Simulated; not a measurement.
# N4PtNa2, r2SCAN: a self-consistent calculation at fixed positions

Program: an electronic-structure code (development build), plane waves with its own PAW datasets. The cell is a known structure type with other elements put in, at an estimated volume. It was generated, and needn't be a real material.

## Input

Lengths are in Å, energies in eV and positions fractional. Keys for the starting density, mixing and convergence are left out.

```yaml
crystal:
  lattice:
    - [-2.730273, 2.730273, 3.522933]
    - [2.730273, -2.730273, 3.522933]
    - [2.730273, 2.730273, -3.522933]
  atoms:
    - { symbol: "N", position: [0.214, 0.214, 0.428] }
    - { symbol: "N", position: [0.214, 0.786, 0.0] }
    - { symbol: "N", position: [0.786, 0.786, 0.572] }
    - { symbol: "N", position: [0.786, 0.214, 0.0] }
    - { symbol: Pt, position: [0.0, 0.0, 0.0] }
    - { symbol: Na, position: [0.75, 0.25, 0.5] }
    - { symbol: Na, position: [0.25, 0.75, 0.5] }
kpoints:
  mp_grid: { grid: [4, 4, 5], shift: [0.0, 0.0, 0.0] }
magnetization:
  spin_polarized: false
scf:
  occupations: { method: tetrahedron }
  lower_state_search: "off"
hamiltonian:
  pseudopotentials: { kind: paw }
  xc: r2scan
basis:
  ecutwfc: 500
```

## Result

- Free energy: -17039.3720 eV per cell, -2434.1960 eV per atom (its zero depends on the PAW datasets)
- Valence electrons: 56
- k-points at the start of the run: 27
- Spin: not polarised

Electrons near each atom are the smooth valence density's integral over a sphere (radii in Å: N 1.02, Pt 1.40, Na 1.40). The spheres may overlap, only waves up to 11 Å⁻¹ are summed, and the values aren't ionic charges.

| Atom | Electrons |
|---|---|
| N 1 | 5.12 |
| N 2 | 5.12 |
| N 3 | 5.12 |
| N 4 | 5.12 |
| Pt 5 | 20.22 |
| Na 6 | 8.27 |
| Na 7 | 8.27 |

Long-wave Fourier components of the smooth valence density, as its integral over the cell times exp(-iG·r), in electrons:

| h k l | d, Å | Re | Im |
|---|---|---|---|
| 0 1 0 | 4.316 | 17.1 | 0.00 |
| 0 1 -1 | 4.316 | 17.1 | 0.00 |
| 1 0 0 | 4.316 | 17.1 | 0.00 |
| 1 0 -1 | 4.316 | 17.1 | 0.00 |
| 1 -1 0 | 3.861 | -0.82 | 0.00 |
| 0 0 1 | 3.861 | -0.83 | 0.00 |
| 1 1 -1 | 3.523 | 13.3 | 0.00 |
| 1 -1 1 | 2.730 | 11.3 | 0.00 |
| 1 -1 -1 | 2.730 | 11.3 | 0.00 |
| 0 2 -1 | 2.603 | 22.3 | 0.00 |
| 1 1 0 | 2.603 | 22.3 | 0.00 |
| 1 1 -2 | 2.603 | 22.3 | 0.00 |
| 2 0 -1 | 2.603 | 22.3 | 0.00 |
| 1 -2 0 | 2.307 | 5.90 | 0.00 |

This state isn't known to be the ground state.
